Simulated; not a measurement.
# S4CdAl2, r2SCAN: a self-consistent calculation at fixed positions

Program: an electronic-structure code (development build), plane waves with its own PAW datasets. The cell is strained, with displaced atoms. It was generated, and needn't be a real material.

## Input

Lengths are in Å, energies in eV and positions fractional. Keys for the starting density, mixing and convergence are left out.

```yaml
crystal:
  lattice:
    - [0.020654, 5.606861, 0.040353]
    - [5.625613, 0.020654, 0.021614]
    - [2.803089, 2.776334, -5.13406]
  atoms:
    - { symbol: S, position: [0.328963, 0.373031, 0.726561] }
    - { symbol: S, position: [0.604113, 0.113452, 0.268324] }
    - { symbol: S, position: [0.907705, 0.887058, 0.72934] }
    - { symbol: S, position: [0.106935, 0.653322, 0.273692] }
    - { symbol: Cd, position: [0.46275, 0.4241, 0.067981] }
    - { symbol: Al, position: [0.721321, 0.260019, 0.477036] }
    - { symbol: Al, position: [0.005034, 0.036544, 0.965454] }
kpoints:
  mp_grid: { grid: [4, 4, 4], shift: [0.0, 0.5, 0.0] }
magnetization:
  spin_polarized: false
scf:
  occupations: { method: methfessel_paxton, width: 0.0268 }
  lower_state_search: "off"
hamiltonian:
  pseudopotentials: { kind: paw }
  xc: r2scan
basis:
  ecutwfc: 500
```

## Result

- Free energy: -12977.8316 eV per cell, -1853.9759 eV per atom (its zero depends on the PAW datasets)
- Energy extrapolated to zero smearing: -12977.8316 eV per cell
- Valence electrons: 50
- k-points at the start of the run: 32
- Spin: not polarised

Electrons near each atom are the smooth valence density's integral over a sphere (radii in Å: S 1.32, Cd 1.40, Al 1.40). The spheres may overlap, only waves up to 11 Å⁻¹ are summed, and the values aren't ionic charges.

| Atom | Electrons |
|---|---|
| S 1 | 5.46 |
| S 2 | 5.78 |
| S 3 | 5.31 |
| S 4 | 5.27 |
| Cd 5 | 18.98 |
| Al 6 | 2.09 |
| Al 7 | 2.34 |

Long-wave Fourier components of the smooth valence density, as its integral over the cell times exp(-iG·r), in electrons:

| h k l | d, Å | Re | Im |
|---|---|---|---|
| 0 0 1 | 5.165 | 13.0 | -6.89 |
| 1 0 0 | 4.957 | -13.6 | -4.15 |
| 0 1 0 | 4.956 | -12.5 | -9.00 |
| 0 1 1 | 4.924 | -14.5 | -0.01 |
| 1 0 1 | 4.898 | -13.5 | 4.21 |
| 1 1 1 | 3.986 | 15.3 | 2.50 |
| 1 -1 0 | 3.957 | 15.1 | -4.59 |
| 1 1 0 | 3.179 | 11.1 | 20.4 |
| 1 -1 -1 | 3.148 | 16.0 | -8.64 |
| 1 -1 1 | 3.134 | 10.3 | 3.05 |
| 1 1 2 | 3.132 | 15.0 | -12.5 |
| 1 0 -1 | 2.953 | -11.2 | -9.38 |
| 0 1 -1 | 2.947 | -8.37 | -10.1 |
| 0 1 2 | 2.927 | -12.8 | 4.66 |

This state isn't known to be the ground state.
